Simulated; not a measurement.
# Mg4Sb4Ba2, r2SCAN: a self-consistent calculation at fixed positions

Program: an electronic-structure code (development build), plane waves with its own PAW datasets. The cell is strained, with displaced atoms. It was generated, and needn't be a real material.

## Input

Lengths are in Å, energies in eV and positions fractional. Keys for the starting density, mixing and convergence are left out.

```yaml
crystal:
  lattice:
    - [7.161155, 4.181095, -0.134315]
    - [-2.313135, 4.053066, 0.017441]
    - [-0.128849, -0.040192, 7.797585]
  atoms:
    - { symbol: Mg, position: [0.122831, 0.542416, 0.63642] }
    - { symbol: Mg, position: [0.680866, 0.950732, 0.567684] }
    - { symbol: Mg, position: [0.360148, 0.912931, 0.312857] }
    - { symbol: Mg, position: [0.830992, 0.431474, 0.377294] }
    - { symbol: Sb, position: [0.177889, 0.57762, 0.306533] }
    - { symbol: Sb, position: [0.637274, 0.998234, 0.220895] }
    - { symbol: Sb, position: [0.322315, 0.014423, 0.707716] }
    - { symbol: Sb, position: [0.787156, 0.495335, 0.729907] }
    - { symbol: Ba, position: [0.038385, 0.944689, 0.01556] }
    - { symbol: Ba, position: [0.516076, 0.448709, 0.027234] }
kpoints:
  mp_grid: { grid: [2, 4, 3], shift: [0.5, 0.0, 0.5] }
magnetization:
  spin_polarized: false
scf:
  occupations: { method: gaussian, width: 0.044 }
  lower_state_search: "off"
hamiltonian:
  pseudopotentials: { kind: paw }
  xc: r2scan
basis:
  ecutwfc: 500
```

## Result

- Free energy: -45634.5137 eV per cell, -4563.4514 eV per atom (its zero depends on the PAW datasets)
- Energy extrapolated to zero smearing: -45634.5137 eV per cell
- Valence electrons: 120
- k-points at the start of the run: 12
- Spin: not polarised

Electrons near each atom are the smooth valence density's integral over a sphere (radii in Å: Mg 1.40, Sb 1.40, Ba 1.40). The spheres may overlap, only waves up to 11 Å⁻¹ are summed, and the values aren't ionic charges.

| Atom | Electrons |
|---|---|
| Mg 1 | 8.95 |
| Mg 2 | 8.97 |
| Mg 3 | 9.44 |
| Mg 4 | 8.85 |
| Sb 5 | 13.51 |
| Sb 6 | 13.53 |
| Sb 7 | 13.19 |
| Sb 8 | 13.31 |
| Ba 9 | 7.39 |
| Ba 10 | 7.51 |

Long-wave Fourier components of the smooth valence density, as its integral over the cell times exp(-iG·r), in electrons:

| h k l | d, Å | Re | Im |
|---|---|---|---|
| 1 0 0 | 8.289 | -4.76 | 0.72 |
| 0 0 1 | 7.794 | -16.1 | -5.73 |
| 1 0 -1 | 5.774 | -2.09 | -6.22 |
| 1 0 1 | 5.586 | -6.20 | 6.49 |
| 0 1 0 | 4.666 | 0.70 | 10.1 |
| 2 0 0 | 4.144 | -26.2 | -9.16 |
| 1 1 0 | 4.084 | -15.7 | -2.21 |
| 1 -1 0 | 4.049 | -35.6 | -6.69 |
| 0 1 1 | 4.018 | 9.77 | -9.66 |
| 0 1 -1 | 3.990 | -0.46 | 1.43 |
| 0 0 2 | 3.897 | -29.8 | -7.95 |
| 2 0 -1 | 3.711 | 32.9 | 4.73 |
| 1 1 -1 | 3.632 | 0.66 | 7.56 |
| 1 -1 -1 | 3.627 | 2.51 | -19.0 |

This state isn't known to be the ground state.
